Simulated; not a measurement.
# Bi2O4ClEu, PBE: a self-consistent calculation at fixed positions

Program: an electronic-structure code (development build), plane waves with its own PAW datasets. The cell is strained, with displaced atoms. It was generated, and needn't be a real material.

## Input

Lengths are in Å, energies in eV and positions fractional. Keys for the starting density, mixing and convergence are left out.

```yaml
crystal:
  lattice:
    - [3.912502, -0.015194, 0.035135]
    - [-0.015194, 3.869998, 0.002335]
    - [0.080875, 0.005374, 8.815295]
  atoms:
    - { symbol: Bi, position: [0.507544, 0.491523, 0.71989] }
    - { symbol: Bi, position: [0.512771, 0.517405, 0.28892] }
    - { symbol: O, position: [0.493508, 0.98822, 0.841195] }
    - { symbol: O, position: [0.011281, 0.514422, 0.836142] }
    - { symbol: O, position: [0.490135, 0.008248, 0.164675] }
    - { symbol: O, position: [0.005301, 0.490276, 0.156397] }
    - { symbol: Cl, position: [0.023453, 0.01749, 0.496575] }
    - { symbol: Eu, position: [0.021268, 0.015857, 0.003796], spin: 7.0 }
kpoints:
  mp_grid: { grid: [5, 5, 2], shift: [0.0, 0.0, 0.0] }
magnetization:
  spin_polarized: true
scf:
  occupations: { method: fermi_dirac }
hamiltonian:
  pseudopotentials: { kind: paw }
  xc: pbe
basis:
  ecutwfc: 420
```

## Result

- Free energy: -36913.2116 eV per cell, -4614.1515 eV per atom (its zero depends on the PAW datasets)
- Energy extrapolated to zero smearing: -36913.1441 eV per cell
- Valence electrons: 78
- k-points at the start of the run: 26
- Spin: collinear
- Total spin moment of the cell: about 6.0 μB

Electrons near each atom are the smooth valence density's integral over a sphere (radii in Å: Bi 1.40, O 0.95, Cl 1.28, Eu 1.40). The spheres may overlap, only waves up to 11 Å⁻¹ are summed, and the values aren't ionic charges. The spin moments are the program's own, from other spheres that don't overlap.

| Atom | Electrons | Spin moment, μB |
|---|---|---|
| Bi 1 | 12.78 | 0.00 |
| Bi 2 | 12.71 | 0.00 |
| O 3 | 5.70 | -0.04 |
| O 4 | 5.70 | -0.04 |
| O 5 | 5.69 | -0.04 |
| O 6 | 5.69 | -0.05 |
| Cl 7 | 6.20 | 0.00 |
| Eu 8 | 14.81 | 5.94 |

Long-wave Fourier components of the smooth valence density, as the integral over the cell of the density times exp(-iG·r), in electrons:

| h k l | d, Å | Re | Im |
|---|---|---|---|
| 0 0 1 | 8.814 | 15.6 | -0.31 |
| 0 0 2 | 4.407 | -10.9 | 0.64 |
| 1 0 0 | 3.912 | -3.20 | -2.07 |
| 0 1 0 | 3.870 | -3.07 | -0.87 |
| 1 0 1 | 3.600 | 11.2 | -1.91 |
| 1 0 -1 | 3.552 | 10.5 | -1.36 |
| 0 1 1 | 3.545 | 10.8 | -1.36 |
| 0 1 -1 | 3.542 | 10.4 | 0.10 |
| 1 0 2 | 2.952 | 26.8 | -3.62 |
| 0 0 3 | 2.938 | -2.40 | -1.81 |
| 0 1 2 | 2.910 | 24.5 | -2.45 |
| 0 1 -2 | 2.906 | 27.8 | -1.06 |
| 1 0 -2 | 2.900 | 26.5 | -0.81 |
| 1 -1 0 | 2.762 | 9.19 | -0.97 |

This state isn't known to be the ground state.
